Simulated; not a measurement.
# IrCs2F6, PBE: a self-consistent calculation at fixed positions

Program: an electronic-structure code (development build), plane waves with its own PAW datasets. The cell is strained, with displaced atoms. It was generated, and needn't be a real material.

## Input

Lengths are in Å, energies in eV and positions fractional. Keys for the starting density, mixing and convergence are left out.

```yaml
crystal:
  lattice:
    - [6.47934, 0.145051, -0.229364]
    - [-3.114052, 5.36963, 0.094748]
    - [-0.184032, -0.018469, 5.18567]
  atoms:
    - { symbol: Ir, position: [0.005832, 0.009275, 0.517297] }
    - { symbol: Cs, position: [0.651129, 0.317124, 0.218247] }
    - { symbol: Cs, position: [0.305197, 0.63178, 0.735422] }
    - { symbol: F, position: [0.140616, 0.298691, 0.283688] }
    - { symbol: F, position: [0.680617, 0.844499, 0.304308] }
    - { symbol: F, position: [0.139721, 0.841056, 0.25896] }
    - { symbol: F, position: [0.298514, 0.142852, 0.714752] }
    - { symbol: F, position: [0.853432, 0.70316, 0.683855] }
    - { symbol: F, position: [0.872368, 0.153292, 0.717991] }
kpoints:
  mp_grid: { grid: [3, 4, 4], shift: [0.0, 0.5, 0.0] }
magnetization:
  spin_polarized: false
scf:
  occupations: { method: fermi_dirac }
  lower_state_search: "off"
hamiltonian:
  pseudopotentials: { kind: paw }
  xc: pbe
basis:
  ecutwfc: 420
```

## Result

- Free energy: -28129.5452 eV per cell, -3125.5050 eV per atom (its zero depends on the PAW datasets)
- Energy extrapolated to zero smearing: -28129.4144 eV per cell
- Valence electrons: 77
- k-points at the start of the run: 24
- Spin: not polarised

Electrons near each atom are the smooth valence density's integral over a sphere (radii in Å: Ir 1.40, Cs 1.40, F 0.96). The spheres may overlap, only waves up to 11 Å⁻¹ are summed, and the values aren't ionic charges.

| Atom | Electrons |
|---|---|
| Ir 1 | 16.39 |
| Cs 2 | 6.69 |
| Cs 3 | 6.70 |
| F 4 | 6.68 |
| F 5 | 6.65 |
| F 6 | 6.63 |
| F 7 | 6.73 |
| F 8 | 6.73 |
| F 9 | 6.72 |

Long-wave Fourier components of the smooth valence density, as its integral over the cell times exp(-iG·r), in electrons:

| h k l | d, Å | Re | Im |
|---|---|---|---|
| 1 0 0 | 5.669 | 20.5 | -1.86 |
| 1 -1 0 | 5.449 | 19.2 | 1.00 |
| 0 1 0 | 5.438 | 18.4 | -1.33 |
| 0 0 1 | 5.176 | -22.2 | 1.09 |
| 1 0 -1 | 3.951 | -15.2 | -3.42 |
| 1 -1 -1 | 3.864 | -15.3 | -4.47 |
| 0 1 -1 | 3.758 | -14.6 | -2.26 |
| 0 1 1 | 3.740 | -11.8 | -0.66 |
| 1 0 1 | 3.705 | -13.3 | 2.06 |
| 1 -1 1 | 3.650 | -14.7 | 0.51 |
| 2 -1 0 | 3.231 | 7.36 | 1.03 |
| 1 1 0 | 3.224 | 6.57 | -0.49 |
| 1 -2 0 | 3.103 | 6.23 | -0.06 |
| 2 0 0 | 2.834 | -5.08 | -2.56 |

This state isn't known to be the ground state.
